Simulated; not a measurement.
# S8Al2Ag6, r2SCAN: a self-consistent calculation at fixed positions

Program: an electronic-structure code (development build), plane waves with its own PAW datasets. The cell is a known structure type with other elements put in, at an estimated volume. It was generated, and needn't be a real material.

## Input

Lengths are in Å, energies in eV and positions fractional. Keys for the starting density, mixing and convergence are left out.

```yaml
crystal:
  lattice:
    - [7.301475, 0.0, 0.0]
    - [0.0, 6.324337, 0.0]
    - [0.0, 0.0, 6.057499]
  atoms:
    - { symbol: S, position: [0.5, 0.35974, 0.13075] }
    - { symbol: S, position: [0.0, 0.64026, 0.63075] }
    - { symbol: S, position: [0.2565, 0.13423, 0.63259] }
    - { symbol: S, position: [0.2435, 0.86577, 0.13259] }
    - { symbol: S, position: [0.7435, 0.13423, 0.63259] }
    - { symbol: S, position: [0.7565, 0.86577, 0.13259] }
    - { symbol: Al, position: [0.5, 0.67035, 0.9906] }
    - { symbol: Al, position: [0.0, 0.32965, 0.4906] }
    - { symbol: Ag, position: [0.5, 0.35189, 0.49937] }
    - { symbol: Ag, position: [0.0, 0.64811, 0.99937] }
    - { symbol: S, position: [0.5, 0.68123, 0.65521] }
    - { symbol: S, position: [0.0, 0.31877, 0.15521] }
    - { symbol: Ag, position: [0.2536, 0.17207, 0.9864] }
    - { symbol: Ag, position: [0.2464, 0.82793, 0.4864] }
    - { symbol: Ag, position: [0.7464, 0.17207, 0.9864] }
    - { symbol: Ag, position: [0.7536, 0.82793, 0.4864] }
kpoints:
  mp_grid: { grid: [3, 3, 3], shift: [0.5, 0.5, 0.0] }
magnetization:
  spin_polarized: false
scf:
  occupations: { method: methfessel_paxton, width: 0.0254 }
  lower_state_search: "off"
hamiltonian:
  pseudopotentials: { kind: paw }
  xc: r2scan
basis:
  ecutwfc: 500
```

## Result

- Free energy: -53949.0690 eV per cell, -3371.8168 eV per atom (its zero depends on the PAW datasets)
- Energy extrapolated to zero smearing: -53949.0685 eV per cell
- Valence electrons: 168
- k-points at the start of the run: 8
- Spin: not polarised

Electrons near each atom are the smooth valence density's integral over a sphere (radii in Å: S 1.32, Al 1.40, Ag 1.40). The spheres may overlap, only waves up to 11 Å⁻¹ are summed, and the values aren't ionic charges.

| Atom | Electrons |
|---|---|
| S 1 | 5.80 |
| S 2 | 5.80 |
| S 3 | 5.88 |
| S 4 | 5.88 |
| S 5 | 5.88 |
| S 6 | 5.88 |
| Al 7 | 2.74 |
| Al 8 | 2.74 |
| Ag 9 | 18.50 |
| Ag 10 | 18.50 |
| S 11 | 5.85 |
| S 12 | 5.85 |
| Ag 13 | 18.78 |
| Ag 14 | 18.78 |
| Ag 15 | 18.78 |
| Ag 16 | 18.78 |

Long-wave Fourier components of the smooth valence density, as its integral over the cell times exp(-iG·r), in electrons:

| h k l | d, Å | Re | Im |
|---|---|---|---|
| 0 1 0 | 6.324 | 12.5 | 0.00 |
| 1 1 0 | 4.780 | 0.00 | 23.5 |
| 1 -1 0 | 4.780 | 0.00 | -23.5 |
| 1 0 1 | 4.662 | 26.7 | -1.54 |
| 1 0 -1 | 4.662 | 26.7 | 1.54 |
| 0 1 1 | 4.375 | 2.65 | -27.4 |
| 0 1 -1 | 4.375 | -2.65 | -27.4 |
| 1 1 1 | 3.753 | -15.2 | -1.16 |
| 1 1 -1 | 3.753 | -15.2 | 1.16 |
| 1 -1 1 | 3.753 | -15.2 | -1.16 |
| 1 -1 -1 | 3.753 | -15.2 | 1.16 |
| 2 0 0 | 3.651 | -26.3 | 0.00 |
| 0 2 0 | 3.162 | -43.3 | 0.00 |
| 2 1 0 | 3.162 | -54.5 | 0.00 |

This state isn't known to be the ground state.
